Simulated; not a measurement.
# OsHf, ωPBEh: a self-consistent calculation at fixed positions

Program: an electronic-structure code (development build), plane waves with its own PAW datasets. The cell matches entry 1523505 of the Crystallography Open Database, at 0.988 times its volume per atom.

## Input

Lengths are in Å, energies in eV and positions fractional. Keys for the starting density, mixing and convergence are left out.

```yaml
crystal:
  lattice:
    - [3.22599, 0.0, 0.0]
    - [0.0, 3.22599, 0.0]
    - [0.0, 0.0, 3.22599]
  atoms:
    - { symbol: Os, position: [0.5, 0.5, 0.5], spin: 2.0 }
    - { symbol: Hf, position: [0.0, 0.0, 0.0] }
kpoints:
  mp_grid: { grid: [3, 3, 3], shift: [0, 0, 0] }
magnetization:
  spin_polarized: true
scf:
  occupations: { method: fermi_dirac }
hamiltonian:
  pseudopotentials: { kind: paw }
  xc: wpbeh
basis:
  ecutwfc: 420
```

## Result

The hybrid ran on the mesh above. Its free energy and density were then corrected to a 6×6×6 mesh, by adding the change that a PBE run showed between the two meshes.

- Free energy: -27089.1857 eV per cell, -13544.5928 eV per atom (its zero depends on the PAW datasets)
- Valence electrons: 42
- k-points at the start of the run: 4
- Spin: collinear, with every site's spin moment under 0.01 μB

Electrons near each atom are the smooth valence density's integral over a sphere (radii in Å: Os 1.40, Hf 1.40). The spheres may overlap, only waves up to 11 Å⁻¹ are summed, and the values aren't ionic charges.

| Atom | Electrons |
|---|---|
| Os 1 | 15.00 |
| Hf 2 | 24.20 |

Long-wave Fourier components of the smooth valence density, as its integral over the cell times exp(-iG·r), in electrons:

| h k l | d, Å | Re | Im |
|---|---|---|---|
| 0 0 1 | 3.226 | 8.41 | 0.00 |
| 0 1 0 | 3.226 | 8.41 | 0.00 |
| 1 0 0 | 3.226 | 8.41 | 0.00 |
| 0 1 1 | 2.281 | 20.2 | 0.00 |
| 0 1 -1 | 2.281 | 20.2 | 0.00 |
| 1 0 1 | 2.281 | 20.2 | 0.00 |
| 1 0 -1 | 2.281 | 20.2 | 0.00 |
| 1 1 0 | 2.281 | 20.2 | 0.00 |
| 1 -1 0 | 2.281 | 20.2 | 0.00 |
| 1 1 1 | 1.863 | 6.77 | 0.00 |
| 1 1 -1 | 1.863 | 6.77 | 0.00 |
| 1 -1 1 | 1.863 | 6.77 | 0.00 |
| 1 -1 -1 | 1.863 | 6.77 | 0.00 |
| 0 0 2 | 1.613 | 12.0 | 0.00 |

This state isn't known to be the ground state.
